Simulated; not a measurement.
# Rh4Te8, r2SCAN: a self-consistent calculation at fixed positions

Program: an electronic-structure code (development build), plane waves with its own PAW datasets. The cell is strained, with displaced atoms. It was generated, and needn't be a real material.

## Input

Lengths are in Å, energies in eV and positions fractional. Keys for the starting density, mixing and convergence are left out.

```yaml
crystal:
  lattice:
    - [6.401037, -0.001454, 0.002843]
    - [-0.001454, 6.395856, 0.003673]
    - [0.002843, 0.003673, 6.398052]
  atoms:
    - { symbol: Rh, position: [0.994542, 0.995218, 0.993425] }
    - { symbol: Rh, position: [0.52184, 0.00795, 0.519726] }
    - { symbol: Rh, position: [0.499612, 0.495969, 0.000878] }
    - { symbol: Rh, position: [0.023149, 0.497773, 0.526217] }
    - { symbol: Te, position: [0.347558, 0.324209, 0.34762] }
    - { symbol: Te, position: [0.156658, 0.627938, 0.861626] }
    - { symbol: Te, position: [0.859976, 0.112797, 0.647392] }
    - { symbol: Te, position: [0.642129, 0.861783, 0.160473] }
    - { symbol: Te, position: [0.638511, 0.641139, 0.618178] }
    - { symbol: Te, position: [0.847119, 0.384553, 0.13047] }
    - { symbol: Te, position: [0.144507, 0.89337, 0.359654] }
    - { symbol: Te, position: [0.356149, 0.15292, 0.875438] }
kpoints:
  mp_grid: { grid: [3, 3, 3], shift: [0.5, 0.5, 0.5] }
magnetization:
  spin_polarized: false
scf:
  occupations: { method: fermi_dirac }
  lower_state_search: "off"
hamiltonian:
  pseudopotentials: { kind: paw }
  xc: r2scan
basis:
  ecutwfc: 500
```

## Result

- Free energy: -81623.0726 eV per cell, -6801.9227 eV per atom (its zero depends on the PAW datasets)
- Energy extrapolated to zero smearing: -81622.9629 eV per cell
- Valence electrons: 196
- k-points at the start of the run: 14
- Spin: not polarised

Electrons near each atom are the smooth valence density's integral over a sphere (radii in Å: Rh 1.40, Te 1.40). The spheres may overlap, only waves up to 11 Å⁻¹ are summed, and the values aren't ionic charges.

| Atom | Electrons |
|---|---|
| Rh 1 | 16.51 |
| Rh 2 | 16.70 |
| Rh 3 | 16.63 |
| Rh 4 | 16.40 |
| Te 5 | 14.21 |
| Te 6 | 14.25 |
| Te 7 | 14.28 |
| Te 8 | 14.16 |
| Te 9 | 14.17 |
| Te 10 | 14.16 |
| Te 11 | 14.14 |
| Te 12 | 14.21 |

Long-wave Fourier components of the smooth valence density, as the integral over the cell of the density times exp(-iG·r), in electrons:

| h k l | d, Å | Re | Im |
|---|---|---|---|
| 1 0 0 | 6.401 | -1.24 | -0.89 |
| 0 0 1 | 6.398 | 0.59 | 1.86 |
| 0 1 0 | 6.396 | 3.23 | -2.95 |
| 1 0 1 | 4.527 | 0.72 | 1.65 |
| 0 1 1 | 4.526 | -6.10 | -3.98 |
| 1 -1 0 | 4.525 | 6.21 | 1.19 |
| 1 1 0 | 4.523 | -4.20 | 4.36 |
| 1 0 -1 | 4.523 | -0.35 | -4.82 |
| 0 1 -1 | 4.521 | -4.62 | 0.38 |
| 1 1 1 | 3.696 | 23.9 | 2.71 |
| 1 -1 -1 | 3.695 | 30.2 | 0.33 |
| 1 -1 1 | 3.694 | 18.3 | -8.84 |
| 1 1 -1 | 3.691 | 34.3 | -2.39 |
| 2 0 0 | 3.200 | 23.5 | -5.72 |

This state isn't known to be the ground state.
